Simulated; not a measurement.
# DyAs4Cu2, PBE: a self-consistent calculation at fixed positions

Program: an electronic-structure code (development build), plane waves with its own PAW datasets. The cell is a crystal's, with a point defect. It was generated, and needn't be a real material.

## Input

Lengths are in Å, energies in eV and positions fractional. Keys for the starting density, mixing and convergence are left out.

```yaml
crystal:
  lattice:
    - [3.717028, -0.026461, 0.117291]
    - [-0.026461, 3.782401, -0.01092]
    - [0.297364, -0.027686, 9.742919]
  atoms:
    - { symbol: Dy, position: [0.718423, 0.719405, 0.7289] }
    - { symbol: As, position: [0.741451, 0.264704, 0.00517] }
    - { symbol: As, position: [0.260754, 0.760563, 0.991656] }
    - { symbol: As, position: [0.701882, 0.744786, 0.364833] }
    - { symbol: As, position: [0.193633, 0.280172, 0.683613] }
    - { symbol: Cu, position: [0.792051, 0.267528, 0.498615] }
    - { symbol: Cu, position: [0.226719, 0.798633, 0.515085] }
kpoints:
  mp_grid: { grid: [5, 5, 2], shift: [0.5, 0.0, 0.0] }
magnetization:
  spin_polarized: false
scf:
  occupations: { method: fermi_dirac }
  lower_state_search: "off"
hamiltonian:
  pseudopotentials: { kind: paw }
  xc: pbe
basis:
  ecutwfc: 420
```

## Result

- Free energy: -43277.0027 eV per cell, -6182.4290 eV per atom (its zero depends on the PAW datasets)
- Energy extrapolated to zero smearing: -43276.6353 eV per cell
- Valence electrons: 118
- k-points at the start of the run: 26
- Spin: not polarised

Electrons near each atom are the smooth valence density's integral over a sphere (radii in Å: Dy 1.40, As 1.40, Cu 1.40). The spheres may overlap, only waves up to 11 Å⁻¹ are summed, and the values aren't ionic charges.

| Atom | Electrons |
|---|---|
| Dy 1 | 18.28 |
| As 2 | 13.92 |
| As 3 | 13.97 |
| As 4 | 14.14 |
| As 5 | 14.51 |
| Cu 6 | 18.98 |
| Cu 7 | 19.04 |

Long-wave Fourier components of the smooth valence density, as its integral over the cell times exp(-iG·r), in electrons:

| h k l | d, Å | Re | Im |
|---|---|---|---|
| 0 0 1 | 9.729 | -26.0 | 23.0 |
| 0 0 2 | 4.864 | 32.7 | -3.56 |
| 0 1 0 | 3.782 | -2.63 | 13.9 |
| 1 0 0 | 3.712 | 2.78 | 14.0 |
| 1 0 1 | 3.542 | -0.44 | -0.91 |
| 0 1 -1 | 3.531 | -3.83 | -0.19 |
| 0 1 1 | 3.519 | 0.27 | -7.82 |
| 1 0 -1 | 3.398 | -12.7 | -7.53 |
| 0 0 3 | 3.243 | 15.3 | -17.1 |
| 1 0 2 | 3.043 | -9.48 | -12.3 |
| 0 1 -2 | 2.993 | 18.9 | -8.40 |
| 0 1 2 | 2.978 | -6.62 | -6.36 |
| 1 0 -2 | 2.866 | 19.0 | -1.47 |
| 1 -1 0 | 2.668 | -16.0 | 2.10 |

This state isn't known to be the ground state.
